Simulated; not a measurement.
# Fe2Si2, LDA: a self-consistent calculation at fixed positions

Program: an electronic-structure code (development build), plane waves with its own PAW datasets. The cell is a known structure type with other elements put in, at an estimated volume. It was generated, and needn't be a real material.

## Input

Lengths are in Å, energies in eV and positions fractional. Keys for the starting density, mixing and convergence are left out.

```yaml
crystal:
  lattice:
    - [3.57640581, 0.0, 0.0]
    - [1.78820291, -4.71137293, 0.0]
    - [0.0, 0.0, -3.56120347]
  atoms:
    - { symbol: Fe, position: [0.6456, 0.7088, 0.75], spin: 4, spin_axis: [1.0, 0.0, 0.0] }
    - { symbol: Fe, position: [0.3544, 0.2912, 0.25], spin: 4, spin_axis: [1.0, 0.0, 0.0] }
    - { symbol: Si, position: [0.9224, 0.1552, 0.75] }
    - { symbol: Si, position: [0.0776, 0.8448, 0.25] }
kpoints:
  mp_grid: { grid: [5, 4, 5], shift: [0.0, 0.0, 0.5] }
magnetization:
  noncollinear: true
  spin_orbit: false
  spin_spiral: { q: [0.5, 0.0, 0.0] }
scf:
  occupations: { method: cold, width: 0.0459 }
hamiltonian:
  pseudopotentials: { kind: paw }
  xc: lda
basis:
  ecutwfc: 420
```

## Result

- Free energy: -10055.8145 eV per cell, -2513.9536 eV per atom (its zero depends on the PAW datasets)
- Energy extrapolated to zero smearing: -10055.8145 eV per cell
- Valence electrons: 40
- k-points at the start of the run: 33
- Spin: spinor wavefunctions

Electrons near each atom are the smooth valence density's integral over a sphere (radii in Å: Fe 1.40, Si 1.40). The spheres may overlap, only waves up to 11 Å⁻¹ are summed, and the values aren't ionic charges. The spin moments are the program's own, under a smooth weight round each atom that overlaps its neighbours', so an atom can show some of a neighbour's spin and they needn't add up to the total. Each is in the spiral's frame at its atom.

| Atom | Electrons | Spin moment (x, y, z), μB |
|---|---|---|
| Fe 1 | 15.45 | 0.83, 1.87, 0.00 |
| Fe 2 | 15.45 | 0.84, -1.86, 0.00 |
| Si 3 | 3.61 | -0.02, -0.01, 0.00 |
| Si 4 | 3.61 | -0.02, 0.01, 0.00 |

Long-wave Fourier components of the smooth valence density, as its integral over the cell times exp(-iG·r), in electrons:

| h k l | d, Å | Re | Im |
|---|---|---|---|
| 0 1 0 | 4.711 | -4.39 | 0.00 |
| 1 1 0 | 3.344 | -12.3 | 0.00 |
| 1 0 0 | 3.344 | -12.3 | 0.00 |
| 0 1 1 | 2.841 | -19.9 | 0.00 |
| 0 1 -1 | 2.841 | 19.9 | 0.00 |
| 1 0 1 | 2.438 | -16.2 | 0.00 |
| 1 0 -1 | 2.438 | 16.2 | 0.00 |
| 1 1 1 | 2.438 | 16.2 | 0.00 |
| 1 1 -1 | 2.438 | -16.2 | 0.00 |
| 1 2 0 | 2.360 | 18.0 | 0.00 |
| 1 -1 0 | 2.360 | 18.0 | 0.00 |
| 0 2 0 | 2.356 | -17.0 | 0.00 |
| 1 2 1 | 1.967 | 6.39 | 0.00 |
| 1 2 -1 | 1.967 | -6.39 | 0.00 |

This state isn't known to be the ground state.
